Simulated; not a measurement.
# Cu8Ge2Eu2, r2SCAN: a self-consistent calculation at fixed positions

Program: an electronic-structure code (development build), plane waves with its own PAW datasets. The cell is a known structure type with other elements put in, at an estimated volume. It was generated, and needn't be a real material.

## Input

Lengths are in Å, energies in eV and positions fractional. Keys for the starting density, mixing and convergence are left out.

```yaml
crystal:
  lattice:
    - [0.0, 3.64039641, 3.64039641]
    - [7.28079282, 0.0, 7.28079282]
    - [3.64039641, 3.64039641, 0.0]
  atoms:
    - { symbol: Cu, position: [0.6254, 0.3127, 0.6254] }
    - { symbol: Cu, position: [0.6254, 0.8127, 0.6254] }
    - { symbol: Cu, position: [0.1238, 0.3127, 0.6254] }
    - { symbol: Cu, position: [0.1238, 0.8127, 0.6254] }
    - { symbol: Cu, position: [0.6254, 0.3127, 0.1238] }
    - { symbol: Cu, position: [0.6254, 0.8127, 0.1238] }
    - { symbol: Cu, position: [0.6254, 0.0619, 0.6254] }
    - { symbol: Cu, position: [0.6254, 0.5619, 0.6254] }
    - { symbol: Ge, position: [0.0, 0.0, 0.0] }
    - { symbol: Ge, position: [0.0, 0.5, 0.0] }
    - { symbol: Eu, position: [0.25, 0.125, 0.25] }
    - { symbol: Eu, position: [0.25, 0.625, 0.25] }
kpoints:
  mp_grid: { grid: [4, 2, 4], shift: [0.0, 0.0, 0.0] }
magnetization:
  spin_polarized: true
scf:
  occupations: { method: gaussian, width: 0.1771 }
hamiltonian:
  pseudopotentials: { kind: paw }
  xc: r2scan
basis:
  ecutwfc: 500
```

## Result

- Free energy: -79217.5071 eV per cell, -6601.4589 eV per atom (its zero depends on the PAW datasets)
- Energy extrapolated to zero smearing: -79217.4815 eV per cell
- Valence electrons: 214
- k-points at the start of the run: 20 (the crystal's symmetry wasn't imposed)
- Spin: collinear

Electrons near each atom are the smooth valence density's integral over a sphere (radii in Å: Cu 1.40, Ge 1.40, Eu 1.40). The spheres may overlap, only waves up to 11 Å⁻¹ are summed, and the values aren't ionic charges. The spin moments are the program's own, from other spheres that don't overlap.

| Atom | Electrons | Spin moment, μB |
|---|---|---|
| Cu 1 | 18.63 | -0.01 |
| Cu 2 | 18.63 | -0.01 |
| Cu 3 | 18.63 | -0.01 |
| Cu 4 | 18.63 | -0.01 |
| Cu 5 | 18.63 | -0.01 |
| Cu 6 | 18.63 | -0.01 |
| Cu 7 | 18.63 | -0.01 |
| Cu 8 | 18.63 | -0.01 |
| Ge 9 | 12.76 | 0.01 |
| Ge 10 | 12.76 | 0.01 |
| Eu 11 | 15.02 | 6.71 |
| Eu 12 | 15.02 | 6.71 |

Long-wave Fourier components of the smooth valence density, as its integral over the cell times exp(-iG·r), in electrons:

| h k l | d, Å | Re | Im |
|---|---|---|---|
| 0 0 1 | 4.204 | -23.5 | 22.2 |
| 0 2 0 | 4.204 | -23.5 | 22.2 |
| 1 0 0 | 4.204 | -23.5 | 22.2 |
| 1 2 1 | 4.204 | -23.5 | -22.2 |
| 0 2 1 | 3.640 | -1.77 | 0.00 |
| 1 0 1 | 3.640 | -1.77 | 0.00 |
| 1 2 0 | 3.640 | -1.77 | 0.00 |
| 1 4 1 | 2.574 | 34.3 | 0.00 |
| 2 2 1 | 2.574 | 34.3 | 0.00 |
| 0 2 -1 | 2.574 | 34.3 | 0.00 |
| 1 0 -1 | 2.574 | 34.3 | 0.00 |
| 1 2 2 | 2.574 | 34.3 | 0.00 |
| 1 -2 0 | 2.574 | 34.3 | 0.00 |
| 0 2 2 | 2.195 | 50.1 | 48.2 |

This state isn't known to be the ground state.
